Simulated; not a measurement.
# Mn2Ni2Lu2, PBE with spin-orbit coupling: a self-consistent calculation at fixed positions

Program: an electronic-structure code (development build), plane waves with its own PAW datasets. The cell is a known structure type with other elements put in, at an estimated volume. It was generated, and needn't be a real material.

## Input

Lengths are in Å, energies in eV and positions fractional. Keys for the starting density, mixing and convergence are left out.

```yaml
crystal:
  lattice:
    - [1.97806, 3.426095, 0.0]
    - [-1.97806, 3.426095, 0.0]
    - [0.0, 0.0, 6.743604]
  atoms:
    - { symbol: Mn, position: [0.3333, 0.3334, 0.75] }
    - { symbol: Mn, position: [0.6666, 0.6667, 0.25] }
    - { symbol: Ni, position: [0.3333, 0.3334, 0.25] }
    - { symbol: Ni, position: [0.6666, 0.6667, 0.75] }
    - { symbol: Lu, position: [0.0, 0.0, 0.0] }
    - { symbol: Lu, position: [0.0, 0.0, 0.5] }
kpoints:
  mp_grid: { grid: [5, 5, 3], shift: [0.0, 0.0, 0.5] }
magnetization:
  noncollinear: true
  spin_orbit: true
scf:
  occupations: { method: fermi_dirac }
hamiltonian:
  pseudopotentials: { kind: paw_fr }
  xc: pbe
basis:
  ecutwfc: 420
```

## Result

- Free energy: -48976.3029 eV per cell, -8162.7172 eV per atom (its zero depends on the PAW datasets)
- Energy extrapolated to zero smearing: -48976.0829 eV per cell
- Valence electrons: 116
- k-points at the start of the run: 18
- Spin: spinor wavefunctions, with every site's spin moment under 0.01 μB

Electrons near each atom are the smooth valence density's integral over a sphere (radii in Å: Mn 1.40, Ni 1.38, Lu 1.40). The spheres may overlap, only waves up to 11 Å⁻¹ are summed, and the values aren't ionic charges.

| Atom | Electrons |
|---|---|
| Mn 1 | 14.82 |
| Mn 2 | 14.82 |
| Ni 3 | 17.99 |
| Ni 4 | 17.99 |
| Lu 5 | 23.08 |
| Lu 6 | 23.08 |

Long-wave Fourier components of the smooth valence density, as its integral over the cell times exp(-iG·r), in electrons:

| h k l | d, Å | Re | Im |
|---|---|---|---|
| 1 0 0 | 3.426 | 11.3 | -0.01 |
| 0 1 0 | 3.426 | 11.3 | 0.01 |
| 1 1 0 | 3.426 | 11.3 | 0.00 |
| 0 0 2 | 3.372 | -14.3 | 0.00 |
| 0 1 1 | 3.054 | -5.52 | 0.00 |
| 0 1 -1 | 3.054 | 5.52 | 0.00 |
| 1 0 1 | 3.054 | -5.52 | 0.00 |
| 1 0 -1 | 3.054 | 5.52 | 0.00 |
| 1 1 1 | 3.054 | 5.52 | 0.00 |
| 1 1 -1 | 3.054 | -5.52 | 0.00 |
| 1 0 2 | 2.403 | 50.4 | 0.01 |
| 1 0 -2 | 2.403 | 50.4 | 0.01 |
| 0 1 2 | 2.403 | 50.4 | -0.01 |
| 0 1 -2 | 2.403 | 50.4 | -0.01 |

A later search on this cell and these settings reached a state 186 meV per atom lower, so the state above isn't the ground state.
